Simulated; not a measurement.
# Cl8Tl2Pd3, r2SCAN: a self-consistent calculation at fixed positions

Program: an electronic-structure code (development build), plane waves with its own PAW datasets. The cell is a known structure type with other elements put in, then strained and with its atoms displaced. It was generated, and needn't be a real material.

## Input

Lengths are in Å, energies in eV and positions fractional. Keys for the starting density, mixing and convergence are left out.

```yaml
crystal:
  lattice:
    - [5.512386, 3.245441, 0.272765]
    - [5.482915, -3.195687, 0.041424]
    - [2.868789, -0.302304, -8.761524]
  atoms:
    - { symbol: Cl, position: [0.911196, 0.908853, 0.692236] }
    - { symbol: Cl, position: [0.076624, 0.071332, 0.287257] }
    - { symbol: Tl, position: [0.400973, 0.402452, 0.838688] }
    - { symbol: Tl, position: [0.597524, 0.609162, 0.174668] }
    - { symbol: Pd, position: [0.013142, 0.005043, 0.984047] }
    - { symbol: Cl, position: [0.341755, 0.331404, 0.48974] }
    - { symbol: Cl, position: [0.636525, 0.653401, 0.502208] }
    - { symbol: Pd, position: [0.139057, 0.131201, 0.595447] }
    - { symbol: Pd, position: [0.886989, 0.848925, 0.387474] }
    - { symbol: Cl, position: [0.909444, 0.405422, 0.857652] }
    - { symbol: Cl, position: [0.585507, 0.117999, 0.129048] }
    - { symbol: Cl, position: [0.081265, 0.627473, 0.14703] }
    - { symbol: Cl, position: [0.366706, 0.891407, 0.883589] }
kpoints:
  mp_grid: { grid: [3, 4, 2], shift: [0.5, 0.5, 0.5] }
magnetization:
  spin_polarized: false
scf:
  occupations: { method: fermi_dirac }
  lower_state_search: "off"
hamiltonian:
  pseudopotentials: { kind: paw }
  xc: r2scan
basis:
  ecutwfc: 500
```

## Result

- Free energy: -52550.3954 eV per cell, -4042.3381 eV per atom (its zero depends on the PAW datasets)
- Energy extrapolated to zero smearing: -52550.3381 eV per cell
- Valence electrons: 136
- k-points at the start of the run: 12
- Spin: not polarised

Electrons near each atom are the smooth valence density's integral over a sphere (radii in Å: Cl 1.28, Tl 1.40, Pd 1.40). The spheres may overlap, only waves up to 11 Å⁻¹ are summed, and the values aren't ionic charges.

| Atom | Electrons |
|---|---|
| Cl 1 | 6.17 |
| Cl 2 | 6.26 |
| Tl 3 | 11.15 |
| Tl 4 | 11.15 |
| Pd 5 | 17.48 |
| Cl 6 | 6.29 |
| Cl 7 | 6.17 |
| Pd 8 | 17.11 |
| Pd 9 | 17.09 |
| Cl 10 | 6.23 |
| Cl 11 | 6.18 |
| Cl 12 | 6.23 |
| Cl 13 | 6.38 |

Long-wave Fourier components of the smooth valence density, as its integral over the cell times exp(-iG·r), in electrons:

| h k l | d, Å | Re | Im |
|---|---|---|---|
| 0 0 1 | 8.823 | 2.08 | -1.30 |
| 1 0 0 | 5.563 | 24.3 | -4.24 |
| 0 1 0 | 5.417 | 22.2 | 2.26 |
| 1 1 0 | 5.272 | 14.2 | -1.68 |
| 1 1 1 | 5.229 | 28.5 | 0.37 |
| 0 1 1 | 5.111 | 15.8 | -0.07 |
| 1 0 1 | 4.906 | 11.7 | 0.03 |
| 1 0 -1 | 4.528 | -23.1 | -0.92 |
| 0 0 2 | 4.412 | 11.6 | 3.87 |
| 0 1 -1 | 4.242 | -22.4 | -1.11 |
| 1 1 -1 | 4.046 | 9.40 | -1.92 |
| 1 1 2 | 3.988 | -15.3 | -0.43 |
| 0 1 2 | 3.829 | 6.91 | -3.85 |
| 1 0 2 | 3.616 | 5.59 | -0.75 |

This state isn't known to be the ground state.
